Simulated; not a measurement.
# S4Zn4Br4, PBE with spin-orbit coupling: a self-consistent calculation at fixed positions

Program: an electronic-structure code (development build), plane waves with its own PAW datasets. The cell is a known structure type with other elements put in, at an estimated volume. It was generated, and needn't be a real material.

## Input

Lengths are in Å, energies in eV and positions fractional. Keys for the starting density, mixing and convergence are left out.

```yaml
crystal:
  lattice:
    - [7.228051, 0.0, 0.0]
    - [0.0, 3.726025, 0.0]
    - [0.0, 0.0, 9.318094]
  atoms:
    - { symbol: S, position: [0.8214, 0.25, 0.9514] }
    - { symbol: S, position: [0.6786, 0.75, 0.4514] }
    - { symbol: S, position: [0.3214, 0.25, 0.5486] }
    - { symbol: S, position: [0.1786, 0.75, 0.0486] }
    - { symbol: Zn, position: [0.13966, 0.25, 0.8677] }
    - { symbol: Zn, position: [0.36034, 0.75, 0.3677] }
    - { symbol: Zn, position: [0.63966, 0.25, 0.6323] }
    - { symbol: Zn, position: [0.86034, 0.75, 0.1323] }
    - { symbol: Br, position: [0.5194, 0.25, 0.1927] }
    - { symbol: Br, position: [0.9806, 0.75, 0.6927] }
    - { symbol: Br, position: [0.0194, 0.25, 0.3073] }
    - { symbol: Br, position: [0.4806, 0.75, 0.8073] }
kpoints:
  mp_grid: { grid: [3, 5, 2], shift: [0.5, 0.0, 0.5] }
magnetization:
  noncollinear: true
  spin_orbit: true
scf:
  occupations: { method: fermi_dirac }
hamiltonian:
  pseudopotentials: { kind: paw_fr }
  xc: pbe
basis:
  ecutwfc: 420
```

## Result

- Free energy: -28019.0116 eV per cell, -2334.9176 eV per atom (its zero depends on the PAW datasets)
- Energy extrapolated to zero smearing: -28018.8184 eV per cell
- Valence electrons: 100
- k-points at the start of the run: 6
- Spin: spinor wavefunctions, with every site's spin moment under 0.01 μB

Electrons near each atom are the smooth valence density's integral over a sphere (radii in Å: S 1.32, Zn 1.40, Br 1.40). The spheres may overlap, only waves up to 11 Å⁻¹ are summed, and the values aren't ionic charges.

| Atom | Electrons |
|---|---|
| S 1 | 5.14 |
| S 2 | 5.14 |
| S 3 | 5.14 |
| S 4 | 5.14 |
| Zn 5 | 11.05 |
| Zn 6 | 11.05 |
| Zn 7 | 11.05 |
| Zn 8 | 11.05 |
| Br 9 | 6.01 |
| Br 10 | 6.01 |
| Br 11 | 6.01 |
| Br 12 | 6.01 |

Long-wave Fourier components of the smooth valence density, as its integral over the cell times exp(-iG·r), in electrons:

| h k l | d, Å | Re | Im |
|---|---|---|---|
| 1 0 1 | 5.711 | 18.5 | 0.00 |
| 1 0 -1 | 5.711 | 18.5 | 0.00 |
| 0 0 2 | 4.659 | -4.07 | 0.00 |
| 1 0 2 | 3.916 | 22.5 | 0.00 |
| 1 0 -2 | 3.916 | -22.5 | 0.00 |
| 2 0 0 | 3.614 | -0.23 | 0.00 |
| 0 1 1 | 3.460 | 16.8 | 0.00 |
| 0 1 -1 | 3.460 | -16.8 | 0.00 |
| 2 0 1 | 3.369 | 19.8 | 0.00 |
| 2 0 -1 | 3.369 | -19.8 | 0.00 |
| 1 1 1 | 3.121 | -7.73 | 0.00 |
| 1 1 -1 | 3.121 | -7.73 | 0.00 |
| 1 -1 1 | 3.121 | 7.73 | 0.00 |
| 1 -1 -1 | 3.121 | 7.73 | 0.00 |

This state isn't known to be the ground state.
